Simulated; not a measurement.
# Rh6CaAs4, r2SCAN: a self-consistent calculation at fixed positions

Program: an electronic-structure code (development build), plane waves with its own PAW datasets. The cell is strained, with displaced atoms. It was generated, and needn't be a real material.

## Input

Lengths are in Å, energies in eV and positions fractional. Keys for the starting density, mixing and convergence are left out.

```yaml
crystal:
  lattice:
    - [7.066008, -0.014217, 0.030605]
    - [-3.545316, 6.026923, -0.121502]
    - [0.015959, -0.063946, 3.80061]
  atoms:
    - { symbol: Rh, position: [0.546284, 0.47681, 0.983285] }
    - { symbol: Rh, position: [0.940628, 0.480943, 0.998836] }
    - { symbol: Rh, position: [0.533168, 0.061741, 0.019329] }
    - { symbol: Ca, position: [0.999143, 0.988861, 0.025716] }
    - { symbol: As, position: [0.827696, 0.185431, 0.52199] }
    - { symbol: As, position: [0.381435, 0.187042, 0.514721] }
    - { symbol: As, position: [0.814135, 0.629347, 0.533326] }
    - { symbol: As, position: [0.327286, 0.667562, 0.017847] }
    - { symbol: Rh, position: [0.201199, 0.814593, 0.509395] }
    - { symbol: Rh, position: [0.575475, 0.783137, 0.504817] }
    - { symbol: Rh, position: [0.189796, 0.378678, 0.48597] }
kpoints:
  mp_grid: { grid: [3, 3, 5], shift: [0.5, 0.5, 0.0] }
magnetization:
  spin_polarized: false
scf:
  occupations: { method: cold, width: 0.217 }
  lower_state_search: "off"
hamiltonian:
  pseudopotentials: { kind: paw }
  xc: r2scan
basis:
  ecutwfc: 500
```

## Result

- Free energy: -59778.3281 eV per cell, -5434.3935 eV per atom (its zero depends on the PAW datasets)
- Energy extrapolated to zero smearing: -59778.3301 eV per cell
- Valence electrons: 172
- k-points at the start of the run: 23
- Spin: not polarised

Electrons near each atom are the smooth valence density's integral over a sphere (radii in Å: Rh 1.40, Ca 1.40, As 1.40). The spheres may overlap, only waves up to 11 Å⁻¹ are summed, and the values aren't ionic charges.

| Atom | Electrons |
|---|---|
| Rh 1 | 16.57 |
| Rh 2 | 16.57 |
| Rh 3 | 16.53 |
| Ca 4 | 8.64 |
| As 5 | 14.65 |
| As 6 | 14.73 |
| As 7 | 14.67 |
| As 8 | 14.92 |
| Rh 9 | 16.78 |
| Rh 10 | 16.69 |
| Rh 11 | 16.75 |

Long-wave Fourier components of the smooth valence density, as its integral over the cell times exp(-iG·r), in electrons:

| h k l | d, Å | Re | Im |
|---|---|---|---|
| 1 -1 0 | 6.103 | -14.8 | 2.14 |
| 1 0 0 | 6.083 | -14.6 | -5.29 |
| 0 1 0 | 6.017 | -14.7 | 5.74 |
| 0 0 1 | 3.799 | -16.1 | 2.55 |
| 2 -1 0 | 3.533 | -5.38 | 1.51 |
| 1 -2 0 | 3.494 | -10.8 | 1.35 |
| 1 1 0 | 3.483 | -7.29 | -5.56 |
| 0 1 -1 | 3.263 | -11.0 | 2.68 |
| 1 -1 1 | 3.261 | -7.51 | -2.68 |
| 1 0 -1 | 3.237 | -4.88 | 4.97 |
| 1 0 1 | 3.208 | -13.2 | 5.32 |
| 1 -1 -1 | 3.190 | -15.5 | -5.62 |
| 0 1 1 | 3.163 | -11.3 | -2.11 |
| 2 -2 0 | 3.052 | -4.52 | -9.04 |

This state isn't known to be the ground state.
